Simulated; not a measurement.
# Cd4P6Cl2, PBE: a self-consistent calculation at fixed positions

Program: an electronic-structure code (development build), plane waves with its own PAW datasets. The cell is a slab in vacuum. It was generated, and needn't be a real material.

## Input

Lengths are in Å, energies in eV and positions fractional. Keys for the starting density, mixing and convergence are left out.

```yaml
crystal:
  lattice:
    - [6.324552, 0.0, 0.0]
    - [1.693041, 9.04822, 0.0]
    - [0.0, 0.0, 17.922914]
  atoms:
    - { symbol: Cd, position: [0.838306, 0.748123, 0.192271] }
    - { symbol: Cd, position: [0.127809, 0.158071, 0.244126] }
    - { symbol: Cd, position: [0.357356, 0.892804, 0.023232] }
    - { symbol: Cd, position: [0.637724, 0.311495, 0.082258] }
    - { symbol: P, position: [0.06825, 0.54555, 0.099012] }
    - { symbol: P, position: [0.136145, 0.894643, 0.213815] }
    - { symbol: P, position: [0.449007, 0.763304, 0.145511] }
    - { symbol: P, position: [0.030926, 0.308215, 0.125946] }
    - { symbol: P, position: [0.327174, 0.166823, 0.052317] }
    - { symbol: P, position: [0.406222, 0.521838, 0.16227] }
    - { symbol: Cl, position: [0.90372, 0.969405, 0.035997] }
    - { symbol: Cl, position: [0.586796, 0.152142, 0.265084] }
kpoints:
  mp_grid: { grid: [3, 2, 1], shift: [0.0, 0.5, 0.0] }
magnetization:
  spin_polarized: false
scf:
  occupations: { method: fermi_dirac }
  lower_state_search: "off"
hamiltonian:
  pseudopotentials: { kind: paw }
  xc: pbe
basis:
  ecutwfc: 420
```

## Result

- Free energy: -39708.9022 eV per cell, -3309.0752 eV per atom (its zero depends on the PAW datasets)
- Energy extrapolated to zero smearing: -39708.7588 eV per cell
- Valence electrons: 124
- k-points at the start of the run: 3
- Spin: not polarised

Electrons near each atom are the smooth valence density's integral over a sphere (radii in Å: Cd 1.40, P 1.39, Cl 1.28). The spheres may overlap, only waves up to 11 Å⁻¹ are summed, and the values aren't ionic charges.

| Atom | Electrons |
|---|---|
| Cd 1 | 18.67 |
| Cd 2 | 18.63 |
| Cd 3 | 18.63 |
| Cd 4 | 18.66 |
| P 5 | 4.32 |
| P 6 | 4.27 |
| P 7 | 4.45 |
| P 8 | 4.44 |
| P 9 | 4.21 |
| P 10 | 4.32 |
| Cl 11 | 6.11 |
| Cl 12 | 6.10 |

Long-wave Fourier components of the smooth valence density, as its integral over the cell times exp(-iG·r), in electrons:

| h k l | d, Å | Re | Im |
|---|---|---|---|
| 0 0 1 | 17.923 | 69.0 | -79.7 |
| 0 1 0 | 9.048 | 24.0 | -5.86 |
| 0 0 2 | 8.961 | -7.98 | -58.9 |
| 0 1 1 | 8.077 | 3.97 | -8.70 |
| 0 1 -1 | 8.077 | 17.7 | 13.3 |
| 0 1 2 | 6.367 | 3.39 | 8.74 |
| 0 1 -2 | 6.367 | -0.33 | -0.90 |
| 1 0 0 | 6.217 | 0.00 | -3.62 |
| 0 0 3 | 5.974 | -6.50 | -5.89 |
| 1 0 1 | 5.873 | -9.47 | -12.0 |
| 1 0 -1 | 5.873 | -12.9 | 8.89 |
| 1 1 0 | 5.630 | 0.83 | -13.1 |
| 1 1 1 | 5.371 | 4.26 | -1.91 |
| 1 1 -1 | 5.371 | 13.2 | -14.2 |

This state isn't known to be the ground state.
